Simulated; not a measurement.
# Na4HgP2, HSE06: a self-consistent calculation at fixed positions

Program: an electronic-structure code (development build), plane waves with its own PAW datasets. The cell matches entry 7222946 of the Crystallography Open Database, at 1.039 times its volume per atom.

## Input

Lengths are in Å, energies in eV and positions fractional. Keys for the starting density, mixing and convergence are left out.

```yaml
crystal:
  lattice:
    - [5.072004, 0.0, 0.0]
    - [-2.536002, 4.392489, 0.0]
    - [0.0, -2.928323, 8.590737]
  atoms:
    - { symbol: Na, position: [0.2075, 0.415, 0.6225] }
    - { symbol: Na, position: [0.7925, 0.585, 0.3775] }
    - { symbol: Hg, position: [0.0, 0.0, 0.0] }
    - { symbol: P, position: [0.0933, 0.1866, 0.2799] }
    - { symbol: P, position: [0.9067, 0.8134, 0.7201] }
    - { symbol: Na, position: [0.4019, 0.8038, 0.2057] }
    - { symbol: Na, position: [0.5981, 0.1962, 0.7943] }
kpoints:
  mp_grid: { grid: [3, 3, 1], shift: [0, 0, 0] }
magnetization:
  spin_polarized: false
scf:
  occupations: { method: fermi_dirac }
hamiltonian:
  pseudopotentials: { kind: paw }
  xc: hse06
basis:
  ecutwfc: 420
```

## Result

The hybrid ran on the mesh above. Its free energy and density were then corrected to a 4×4×2 mesh, by adding the change that a PBE run showed between the two meshes.

- Free energy: -21278.0582 eV per cell, -3039.7226 eV per atom (its zero depends on the PAW datasets)
- Valence electrons: 66
- k-points at the start of the run: 4
- Spin: not polarised

Electrons near each atom are the smooth valence density's integral over a sphere (radii in Å: Na 1.40, Hg 1.40, P 1.39). The spheres may overlap, only waves up to 11 Å⁻¹ are summed, and the values aren't ionic charges.

| Atom | Electrons |
|---|---|
| Na 1 | 8.24 |
| Na 2 | 8.24 |
| Hg 3 | 18.73 |
| P 4 | 4.44 |
| P 5 | 4.44 |
| Na 6 | 8.25 |
| Na 7 | 8.25 |

Long-wave Fourier components of the smooth valence density, as its integral over the cell times exp(-iG·r), in electrons:

| h k l | d, Å | Re | Im |
|---|---|---|---|
| 0 0 1 | 8.591 | 9.43 | 0.00 |
| 0 1 -1 | 4.330 | 12.9 | 0.00 |
| 1 0 0 | 4.330 | 12.9 | 0.00 |
| 1 -1 0 | 4.330 | 12.9 | 0.00 |
| 0 0 2 | 4.295 | -2.97 | 0.00 |
| 0 1 0 | 4.158 | 9.97 | 0.00 |
| 1 0 -1 | 4.158 | 9.97 | 0.00 |
| 1 -1 1 | 4.158 | 9.97 | 0.00 |
| 0 1 -2 | 3.629 | 6.45 | 0.00 |
| 1 0 1 | 3.629 | 6.44 | 0.00 |
| 1 -1 -1 | 3.629 | 6.44 | 0.00 |
| 0 1 1 | 3.343 | 36.5 | 0.00 |
| 1 0 -2 | 3.343 | 36.5 | 0.00 |
| 1 -1 2 | 3.343 | 36.5 | 0.00 |

This state isn't known to be the ground state.
